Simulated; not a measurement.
# BaF2Zn2Sb2, PBE: a self-consistent calculation at fixed positions

Program: an electronic-structure code (development build), plane waves with its own PAW datasets. The cell is a crystal's, with a point defect. It was generated, and needn't be a real material.

## Input

Lengths are in Å, energies in eV and positions fractional. Keys for the starting density, mixing and convergence are left out.

```yaml
crystal:
  lattice:
    - [4.449556, -0.078714, -0.000792]
    - [-0.078714, 4.483127, -0.056122]
    - [-0.001745, -0.123652, 9.944006]
  atoms:
    - { symbol: Ba, position: [0.223363, 0.234172, 0.65347] }
    - { symbol: F, position: [0.269722, 0.753164, 0.505847] }
    - { symbol: F, position: [0.771245, 0.278209, 0.509055] }
    - { symbol: Zn, position: [0.256966, 0.75628, 0.997556] }
    - { symbol: Zn, position: [0.743028, 0.223877, 0.998533] }
    - { symbol: Sb, position: [0.273922, 0.248312, 0.161969] }
    - { symbol: Sb, position: [0.75733, 0.720393, 0.82807] }
kpoints:
  mp_grid: { grid: [4, 4, 2], shift: [0.0, 0.5, 0.5] }
magnetization:
  spin_polarized: false
scf:
  occupations: { method: cold, width: 0.0406 }
  lower_state_search: "off"
hamiltonian:
  pseudopotentials: { kind: paw }
  xc: pbe
basis:
  ecutwfc: 420
```

## Result

- Free energy: -27175.4406 eV per cell, -3882.2058 eV per atom (its zero depends on the PAW datasets)
- Energy extrapolated to zero smearing: -27175.4402 eV per cell
- Valence electrons: 78
- k-points at the start of the run: 16
- Spin: not polarised

Electrons near each atom are the smooth valence density's integral over a sphere (radii in Å: Ba 1.40, F 0.96, Zn 1.40, Sb 1.40). The spheres may overlap, only waves up to 11 Å⁻¹ are summed, and the values aren't ionic charges.

| Atom | Electrons |
|---|---|
| Ba 1 | 7.35 |
| F 2 | 6.61 |
| F 3 | 6.62 |
| Zn 4 | 11.15 |
| Zn 5 | 11.16 |
| Sb 6 | 12.95 |
| Sb 7 | 13.07 |

Long-wave Fourier components of the smooth valence density, as its integral over the cell times exp(-iG·r), in electrons:

| h k l | d, Å | Re | Im |
|---|---|---|---|
| 0 0 1 | 9.942 | 18.0 | 8.59 |
| 0 0 2 | 4.971 | 19.7 | -7.26 |
| 0 1 0 | 4.480 | -0.42 | -5.60 |
| 1 0 0 | 4.447 | -1.01 | -5.46 |
| 0 1 -1 | 4.123 | 16.1 | 3.79 |
| 1 0 -1 | 4.061 | 12.4 | -0.19 |
| 1 0 1 | 4.058 | -16.5 | 4.91 |
| 0 1 1 | 4.047 | -12.5 | 0.74 |
| 0 1 -2 | 3.370 | 22.6 | 2.59 |
| 1 0 -2 | 3.316 | 19.3 | -0.64 |
| 0 0 3 | 3.314 | -8.96 | 1.30 |
| 1 0 2 | 3.313 | -20.5 | 1.33 |
| 0 1 2 | 3.287 | -18.7 | -1.06 |
| 1 -1 0 | 3.213 | -6.65 | -1.97 |

This state isn't known to be the ground state.
